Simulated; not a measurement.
# TbB2Co3, r2SCAN: a self-consistent calculation at fixed positions

Program: an electronic-structure code (development build), plane waves with its own PAW datasets. The cell is strained, with displaced atoms. It was generated, and needn't be a real material.

## Input

Lengths are in Å, energies in eV and positions fractional. Keys for the starting density, mixing and convergence are left out.

```yaml
crystal:
  lattice:
    - [5.259261, 0.032059, 0.030763]
    - [-2.601866, 4.495262, -0.017778]
    - [0.018343, -0.00165, 3.072742]
  atoms:
    - { symbol: Tb, position: [0.004252, 0.007771, 0.990733], spin: 6.0 }
    - { symbol: B, position: [0.32517, 0.660925, 0.005508] }
    - { symbol: B, position: [0.674229, 0.336137, 0.007356] }
    - { symbol: Co, position: [0.505298, 0.010349, 0.496039], spin: -3.0 }
    - { symbol: Co, position: [0.501718, 0.519393, 0.506936], spin: 3.0 }
    - { symbol: Co, position: [0.000463, 0.512766, 0.497016], spin: -3.0 }
kpoints:
  mp_grid: { grid: [4, 4, 6], shift: [0.5, 0.5, 0.0] }
magnetization:
  spin_polarized: true
scf:
  occupations: { method: fermi_dirac }
hamiltonian:
  pseudopotentials: { kind: paw }
  xc: r2scan
basis:
  ecutwfc: 500
```

## Result

- Free energy: -25666.5394 eV per cell, -4277.7566 eV per atom (its zero depends on the PAW datasets)
- Energy extrapolated to zero smearing: -25666.4840 eV per cell
- Valence electrons: 76
- k-points at the start of the run: 48
- Spin: collinear
- Total spin moment of the cell: about 5.6 μB

Electrons near each atom are the smooth valence density's integral over a sphere (radii in Å: Tb 1.40, B 1.15, Co 1.39). The spheres may overlap, only waves up to 11 Å⁻¹ are summed, and the values aren't ionic charges. The spin moments are the program's own, from other spheres that don't overlap.

| Atom | Electrons | Spin moment, μB |
|---|---|---|
| Tb 1 | 16.84 | 6.12 |
| B 2 | 2.85 | -0.01 |
| B 3 | 2.82 | 0.01 |
| Co 4 | 17.04 | -0.86 |
| Co 5 | 17.05 | 0.90 |
| Co 6 | 17.08 | -0.87 |

Long-wave Fourier components of the smooth valence density, as its integral over the cell times exp(-iG·r), in electrons:

| h k l | d, Å | Re | Im |
|---|---|---|---|
| 1 0 0 | 4.568 | -1.94 | 0.21 |
| 1 -1 0 | 4.519 | -2.26 | 0.38 |
| 0 1 0 | 4.511 | -2.12 | 1.28 |
| 0 0 1 | 3.073 | -23.8 | 0.55 |
| 2 -1 0 | 2.629 | 0.64 | -2.15 |
| 1 1 0 | 2.624 | 0.50 | -0.14 |
| 1 -2 0 | 2.597 | 0.68 | -1.35 |
| 1 0 1 | 2.561 | 20.6 | -0.56 |
| 1 -1 1 | 2.554 | 20.3 | 1.84 |
| 0 1 -1 | 2.541 | 20.3 | -2.11 |
| 1 0 -1 | 2.538 | 20.4 | -0.93 |
| 0 1 1 | 2.538 | 20.1 | -2.00 |
| 1 -1 -1 | 2.528 | 20.4 | -1.42 |
| 2 0 0 | 2.284 | 39.8 | -1.46 |

A later search on this cell and these settings reached a state 2.3 meV per atom lower, so the state above isn't the ground state. An open f shell has many self-consistent states, and a run often ends in a higher one.
